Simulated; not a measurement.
# F11Hf2VNa, LDA: a self-consistent calculation at fixed positions

Program: an electronic-structure code (development build), plane waves with its own PAW datasets. The cell is a slab in vacuum. It was generated, and needn't be a real material.

## Input

Lengths are in Å, energies in eV and positions fractional. Keys for the starting density, mixing and convergence are left out.

```yaml
crystal:
  lattice:
    - [6.546837, 0.0, 0.0]
    - [0.30074, -7.579257, 0.0]
    - [0.0, 0.0, 16.013061]
  atoms:
    - { symbol: F, position: [0.860039, 0.081187, 0.182328], spin: 0.0 }
    - { symbol: F, position: [0.369851, 0.293761, 0.176986], spin: 0.0 }
    - { symbol: Hf, position: [0.370202, 0.859798, 0.058707], spin: 0.0 }
    - { symbol: Hf, position: [0.372463, 0.29775, 0.058679], spin: 0.0 }
    - { symbol: V, position: [0.881103, 0.574875, 0.0588], spin: 2.0 }
    - { symbol: F, position: [0.354493, 0.557691, 0.057845], spin: 0.0 }
    - { symbol: F, position: [0.088411, 0.780875, 0.072016], spin: 0.0 }
    - { symbol: F, position: [0.083347, 0.363988, 0.063087], spin: 0.0 }
    - { symbol: F, position: [0.668016, 0.347388, 0.051709], spin: 0.0 }
    - { symbol: F, position: [0.677267, 0.752125, 0.068712], spin: 0.0 }
    - { symbol: F, position: [0.193076, 0.069649, 0.067525], spin: 0.0 }
    - { symbol: F, position: [0.524983, 0.065396, 0.06055], spin: 0.0 }
    - { symbol: Na, position: [0.867188, 0.060277, 0.055903], spin: 0.0 }
    - { symbol: F, position: [0.842693, 0.541347, 0.177894], spin: 0.0 }
    - { symbol: F, position: [0.376026, 0.845144, 0.181838], spin: 0.0 }
kpoints:
  mp_grid: { grid: [3, 3, 1], shift: [0.0, 0.5, 0.0] }
magnetization:
  spin_polarized: true
scf:
  occupations: { method: fermi_dirac, width: 0.0867 }
hamiltonian:
  pseudopotentials: { kind: paw }
  xc: lda
basis:
  ecutwfc: 420
```

## Result

- Free energy: -44020.3399 eV per cell, -2934.6893 eV per atom (its zero depends on the PAW datasets)
- Energy extrapolated to zero smearing: -44020.2423 eV per cell
- Valence electrons: 151
- k-points at the start of the run: 5
- Spin: collinear
- Total spin moment of the cell: about 3.0 μB

Electrons near each atom are the smooth valence density's integral over a sphere (radii in Å: F 0.96, Hf 1.40, V 1.40, Na 1.40). The spheres may overlap, only waves up to 11 Å⁻¹ are summed, and the values aren't ionic charges. The spin moments are the program's own, from other spheres that don't overlap.

| Atom | Electrons | Spin moment, μB |
|---|---|---|
| F 1 | 6.56 | -0.17 |
| F 2 | 6.66 | 0.01 |
| Hf 3 | 24.64 | 0.03 |
| Hf 4 | 24.83 | 0.01 |
| V 5 | 12.38 | 1.74 |
| F 6 | 6.75 | 0.00 |
| F 7 | 6.74 | 0.00 |
| F 8 | 6.77 | 0.01 |
| F 9 | 6.72 | 0.00 |
| F 10 | 6.74 | 0.02 |
| F 11 | 6.81 | 0.01 |
| F 12 | 6.87 | 0.01 |
| Na 13 | 8.55 | 0.00 |
| F 14 | 6.58 | -0.01 |
| F 15 | 6.62 | 0.02 |

Long-wave Fourier components of the smooth valence density, as its integral over the cell times exp(-iG·r), in electrons:

| h k l | d, Å | Re | Im |
|---|---|---|---|
| 0 0 1 | 16.013 | 124 | -70.5 |
| 0 0 2 | 8.007 | 66.0 | -101 |
| 0 1 0 | 7.579 | 5.88 | -5.10 |
| 0 1 1 | 6.851 | 1.93 | -7.32 |
| 0 1 -1 | 6.851 | 6.59 | -0.45 |
| 1 0 0 | 6.542 | -22.5 | -23.8 |
| 1 0 1 | 6.056 | -28.6 | -14.4 |
| 1 0 -1 | 6.056 | -12.1 | -30.5 |
| 0 1 2 | 5.504 | -1.28 | -5.97 |
| 0 1 -2 | 5.504 | 3.64 | 2.54 |
| 0 0 3 | 5.338 | 19.7 | -91.6 |
| 1 0 2 | 5.066 | -31.0 | -4.13 |
| 1 0 -2 | 5.066 | 0.98 | -31.3 |
| 1 1 0 | 5.052 | -13.2 | -5.18 |

This state isn't known to be the ground state.
